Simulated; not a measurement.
# K2As2Sn2, PBEsol: a self-consistent calculation at fixed positions

Program: an electronic-structure code (development build), plane waves with its own PAW datasets. The cell is strained, with displaced atoms. It was generated, and needn't be a real material.

## Input

Lengths are in Å, energies in eV and positions fractional. Keys for the starting density, mixing and convergence are left out.

```yaml
crystal:
  lattice:
    - [4.228161, 0.074108, 0.043193]
    - [-2.049901, 3.474355, -0.065989]
    - [0.135215, -0.16047, 12.610313]
  atoms:
    - { symbol: K, position: [0.342114, 0.666309, 0.99883] }
    - { symbol: K, position: [0.66515, 0.354639, 0.491473] }
    - { symbol: As, position: [0.331984, 0.677163, 0.669993] }
    - { symbol: As, position: [0.71804, 0.342473, 0.180065] }
    - { symbol: Sn, position: [0.978462, 0.969273, 0.27728] }
    - { symbol: Sn, position: [0.989006, 0.958897, 0.778916] }
kpoints:
  mp_grid: { grid: [5, 5, 2], shift: [0.5, 0.0, 0.0] }
magnetization:
  spin_polarized: false
scf:
  occupations: { method: cold, width: 0.0162 }
  lower_state_search: "off"
hamiltonian:
  pseudopotentials: { kind: paw }
  xc: pbesol
basis:
  ecutwfc: 420
```

## Result

- Free energy: -24559.5292 eV per cell, -4093.2549 eV per atom (its zero depends on the PAW datasets)
- Energy extrapolated to zero smearing: -24559.5292 eV per cell
- Valence electrons: 76
- k-points at the start of the run: 26
- Spin: not polarised

Electrons near each atom are the smooth valence density's integral over a sphere (radii in Å: K 1.40, As 1.40, Sn 1.40). The spheres may overlap, only waves up to 11 Å⁻¹ are summed, and the values aren't ionic charges.

| Atom | Electrons |
|---|---|
| K 1 | 7.85 |
| K 2 | 7.85 |
| As 3 | 14.02 |
| As 4 | 14.14 |
| Sn 5 | 12.31 |
| Sn 6 | 12.21 |

Long-wave Fourier components of the smooth valence density, as the integral over the cell of the density times exp(-iG·r), in electrons:

| h k l | d, Å | Re | Im |
|---|---|---|---|
| 0 0 1 | 12.605 | -0.69 | -0.83 |
| 0 0 2 | 6.303 | -23.5 | -12.6 |
| 0 0 3 | 4.202 | 0.17 | 1.50 |
| 1 0 0 | 3.679 | 4.89 | 3.31 |
| 1 -1 0 | 3.563 | -0.49 | -1.11 |
| 1 0 1 | 3.537 | 20.9 | -3.12 |
| 1 0 -1 | 3.527 | -17.7 | 2.14 |
| 0 1 0 | 3.509 | 0.65 | 5.12 |
| 1 -1 1 | 3.458 | -15.0 | 3.96 |
| 0 1 -1 | 3.403 | 18.1 | -0.43 |
| 1 -1 -1 | 3.401 | 13.4 | 0.77 |
| 0 1 1 | 3.358 | -17.1 | 1.97 |
| 1 0 2 | 3.185 | -18.2 | 8.51 |
| 1 0 -2 | 3.170 | -16.5 | -14.8 |

This state isn't known to be the ground state.
